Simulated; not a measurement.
# B4Cl4Te4, PBE: a self-consistent calculation at fixed positions

Program: an electronic-structure code (development build), plane waves with its own PAW datasets. The cell is a known structure type with other elements put in, then strained and with its atoms displaced. It was generated, and needn't be a real material.

## Input

Lengths are in Å, energies in eV and positions fractional. Keys for the starting density, mixing and convergence are left out.

```yaml
crystal:
  lattice:
    - [5.457207, -0.095616, -0.036559]
    - [-0.236361, 13.064473, -0.055767]
    - [-0.025501, -0.015736, 3.866886]
  atoms:
    - { symbol: B, position: [0.033423, 0.308701, 0.979752] }
    - { symbol: B, position: [0.97905, 0.682754, 0.016503] }
    - { symbol: B, position: [0.525457, 0.183552, 0.476871] }
    - { symbol: B, position: [0.500562, 0.818301, 0.528777] }
    - { symbol: Cl, position: [0.259568, 0.429022, 0.053035] }
    - { symbol: Cl, position: [0.742536, 0.57882, 0.027964] }
    - { symbol: Cl, position: [0.792716, 0.075584, 0.512916] }
    - { symbol: Cl, position: [0.252044, 0.932481, 0.485749] }
    - { symbol: Te, position: [0.245531, 0.162839, 0.025626] }
    - { symbol: Te, position: [0.749812, 0.834089, 0.004115] }
    - { symbol: Te, position: [0.75283, 0.345158, 0.489965] }
    - { symbol: Te, position: [0.271083, 0.662996, 0.483595] }
kpoints:
  mp_grid: { grid: [4, 2, 5], shift: [0.5, 0.5, 0.0] }
magnetization:
  spin_polarized: false
scf:
  occupations: { method: fermi_dirac }
  lower_state_search: "off"
hamiltonian:
  pseudopotentials: { kind: paw }
  xc: pbe
basis:
  ecutwfc: 420
```

## Result

- Free energy: -32861.9928 eV per cell, -2738.4994 eV per atom (its zero depends on the PAW datasets)
- Energy extrapolated to zero smearing: -32861.9927 eV per cell
- Valence electrons: 104
- k-points at the start of the run: 20
- Spin: not polarised

Electrons near each atom are the smooth valence density's integral over a sphere (radii in Å: B 1.15, Cl 1.28, Te 1.40). The spheres may overlap, only waves up to 11 Å⁻¹ are summed, and the values aren't ionic charges.

| Atom | Electrons |
|---|---|
| B 1 | 2.54 |
| B 2 | 2.65 |
| B 3 | 2.45 |
| B 4 | 2.57 |
| Cl 5 | 6.23 |
| Cl 6 | 6.31 |
| Cl 7 | 6.17 |
| Cl 8 | 6.18 |
| Te 9 | 14.10 |
| Te 10 | 14.12 |
| Te 11 | 14.01 |
| Te 12 | 14.06 |

Long-wave Fourier components of the smooth valence density, as its integral over the cell times exp(-iG·r), in electrons:

| h k l | d, Å | Re | Im |
|---|---|---|---|
| 0 1 0 | 13.058 | -0.60 | 0.49 |
| 0 2 0 | 6.529 | -16.8 | -0.52 |
| 1 0 0 | 5.454 | -0.33 | 0.07 |
| 1 -1 0 | 5.098 | 0.43 | 1.88 |
| 1 1 0 | 4.970 | -1.86 | -3.39 |
| 0 3 0 | 4.353 | 0.27 | -2.20 |
| 1 -2 0 | 4.261 | 26.8 | -0.25 |
| 1 2 0 | 4.114 | -24.9 | -0.38 |
| 0 0 1 | 3.866 | -0.32 | -6.15 |
| 0 1 -1 | 3.716 | 5.84 | -1.48 |
| 0 1 1 | 3.699 | 4.01 | 2.25 |
| 1 -3 0 | 3.463 | 2.46 | 0.55 |
| 1 3 0 | 3.344 | 6.13 | -1.52 |
| 0 2 -1 | 3.340 | -0.56 | -1.06 |

This state isn't known to be the ground state.
